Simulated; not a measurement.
# Mg2I6P2, BLYP: a self-consistent calculation at fixed positions

Program: an electronic-structure code (development build), plane waves with its own PAW datasets. The cell is a known structure type with other elements put in, then strained and with its atoms displaced. It was generated, and needn't be a real material.

## Input

Lengths are in Å, energies in eV and positions fractional. Keys for the starting density, mixing and convergence are left out.

```yaml
crystal:
  lattice:
    - [7.235465, -0.038639, -0.071278]
    - [-3.651195, 6.380019, 0.047251]
    - [-0.052613, -4.226369, 7.358194]
  atoms:
    - { symbol: Mg, position: [0.173708, 0.334349, 0.504942] }
    - { symbol: Mg, position: [0.823011, 0.65648, 0.488859] }
    - { symbol: I, position: [0.402408, 0.149209, 0.232373] }
    - { symbol: I, position: [0.086792, 0.493713, 0.244038] }
    - { symbol: I, position: [0.742655, 0.849558, 0.259072] }
    - { symbol: I, position: [0.604446, 0.837709, 0.745405] }
    - { symbol: I, position: [0.908576, 0.504274, 0.761381] }
    - { symbol: I, position: [0.253398, 0.164411, 0.753597] }
    - { symbol: P, position: [0.450511, 0.887489, 0.331685] }
    - { symbol: P, position: [0.566698, 0.107626, 0.664546] }
kpoints:
  mp_grid: { grid: [3, 3, 3], shift: [0.5, 0.0, 0.5] }
magnetization:
  spin_polarized: false
scf:
  occupations: { method: gaussian, width: 0.2206 }
  lower_state_search: "off"
hamiltonian:
  pseudopotentials: { kind: paw }
  xc: blyp
basis:
  ecutwfc: 420
```

## Result

- Free energy: -50555.9503 eV per cell, -5055.5950 eV per atom (its zero depends on the PAW datasets)
- Energy extrapolated to zero smearing: -50555.8552 eV per cell
- Valence electrons: 132
- k-points at the start of the run: 14
- Spin: not polarised

Electrons near each atom are the smooth valence density's integral over a sphere (radii in Å: Mg 1.40, I 1.40, P 1.39). The spheres may overlap, only waves up to 11 Å⁻¹ are summed, and the values aren't ionic charges.

| Atom | Electrons |
|---|---|
| Mg 1 | 8.70 |
| Mg 2 | 8.70 |
| I 3 | 15.15 |
| I 4 | 15.16 |
| I 5 | 15.21 |
| I 6 | 15.17 |
| I 7 | 15.16 |
| I 8 | 15.14 |
| P 9 | 4.68 |
| P 10 | 4.58 |

Long-wave Fourier components of the smooth valence density, as its integral over the cell times exp(-iG·r), in electrons:

| h k l | d, Å | Re | Im |
|---|---|---|---|
| 0 0 1 | 7.365 | -19.9 | -0.31 |
| 0 1 -1 | 6.106 | 1.00 | -0.64 |
| 1 -1 0 | 6.105 | 2.68 | 1.38 |
| 1 0 0 | 5.999 | 1.08 | 1.24 |
| 0 1 0 | 5.521 | -0.47 | -0.50 |
| 1 0 -1 | 5.483 | 1.01 | -2.74 |
| 1 -1 1 | 5.439 | -1.94 | -0.32 |
| 1 -1 -1 | 4.198 | -11.4 | -5.11 |
| 0 1 -2 | 4.163 | -6.17 | 1.92 |
| 1 0 1 | 4.110 | -8.22 | -1.64 |
| 0 0 2 | 3.682 | -57.6 | -0.07 |
| 1 -2 1 | 3.675 | -13.0 | -0.77 |
| 1 1 -1 | 3.641 | -13.5 | -0.08 |
| 1 0 -2 | 3.637 | 11.8 | -4.17 |

This state isn't known to be the ground state.
